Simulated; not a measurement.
# N2Ti2I2, PBE +U: a self-consistent calculation at fixed positions

Program: an electronic-structure code (development build), plane waves with its own PAW datasets. The cell is a slab in vacuum. It was generated, and needn't be a real material.

## Input

Lengths are in Å, energies in eV and positions fractional. Keys for the starting density, mixing and convergence are left out.

```yaml
crystal:
  lattice:
    - [3.434684, 0.0, 0.0]
    - [0.093883, -4.063176, 0.0]
    - [0.0, 0.0, 19.049451]
  atoms:
    - { symbol: "N", position: [0.004316, 0.972632, 0.227896] }
    - { symbol: "N", position: [0.483187, 0.457999, 0.253911] }
    - { symbol: Ti, position: [0.470153, 0.96079, 0.277095] }
    - { symbol: Ti, position: [0.992636, 0.476082, 0.201208] }
    - { symbol: I, position: [0.982109, 0.94206, 0.394962] }
    - { symbol: I, position: [0.493535, 0.480019, 0.090276] }
kpoints:
  mp_grid: { grid: [5, 5, 1], shift: [0.5, 0.0, 0.0] }
magnetization:
  spin_polarized: false
scf:
  occupations: { method: fermi_dirac }
hamiltonian:
  pseudopotentials: { kind: paw }
  xc: pbe
  hubbard:
    projectors: all-electron-ortho-atomic
    sites: [{ species: Ti, l: d, u_eff: 2.59 }]
basis:
  ecutwfc: 420
```

## Result

- Free energy: -20795.0429 eV per cell, -3465.8405 eV per atom (its zero depends on the PAW datasets)
- Energy extrapolated to zero smearing: -20795.0422 eV per cell
- Valence electrons: 68
- k-points at the start of the run: 13
- Spin: not polarised

Electrons near each atom are the smooth valence density's integral over a sphere (radii in Å: N 1.02, Ti 1.40, I 1.40). The spheres may overlap, only waves up to 11 Å⁻¹ are summed, and the values aren't ionic charges.

| Atom | Electrons |
|---|---|
| N 1 | 5.04 |
| N 2 | 5.00 |
| Ti 3 | 11.51 |
| Ti 4 | 11.41 |
| I 5 | 15.15 |
| I 6 | 15.20 |

Eigenvalues of the Hubbard occupation matrices (for one spin):

- Ti 3 3d: 0.15 0.18 0.23 0.32 0.36
- Ti 4 3d: 0.15 0.17 0.22 0.34 0.36

Long-wave Fourier components of the smooth valence density, as the integral over the cell of the density times exp(-iG·r), in electrons:

| h k l | d, Å | Re | Im |
|---|---|---|---|
| 0 0 1 | 19.049 | 3.00 | -52.0 |
| 0 0 2 | 9.525 | -18.5 | -2.78 |
| 0 0 3 | 6.350 | -0.73 | -4.23 |
| 0 0 4 | 4.762 | -2.08 | 0.95 |
| 0 1 0 | 4.063 | -0.82 | 3.33 |
| 0 1 1 | 3.974 | -20.4 | -6.02 |
| 0 1 -1 | 3.974 | -25.0 | -4.75 |
| 0 0 5 | 3.810 | 4.58 | -14.6 |
| 0 1 2 | 3.737 | -9.64 | 27.5 |
| 0 1 -2 | 3.737 | 3.57 | -27.7 |
| 1 0 0 | 3.434 | 0.09 | -0.83 |
| 0 1 3 | 3.422 | 15.5 | 6.48 |
| 0 1 -3 | 3.422 | 12.2 | 0.19 |
| 1 0 1 | 3.379 | -15.0 | -1.69 |

This state isn't known to be the ground state.
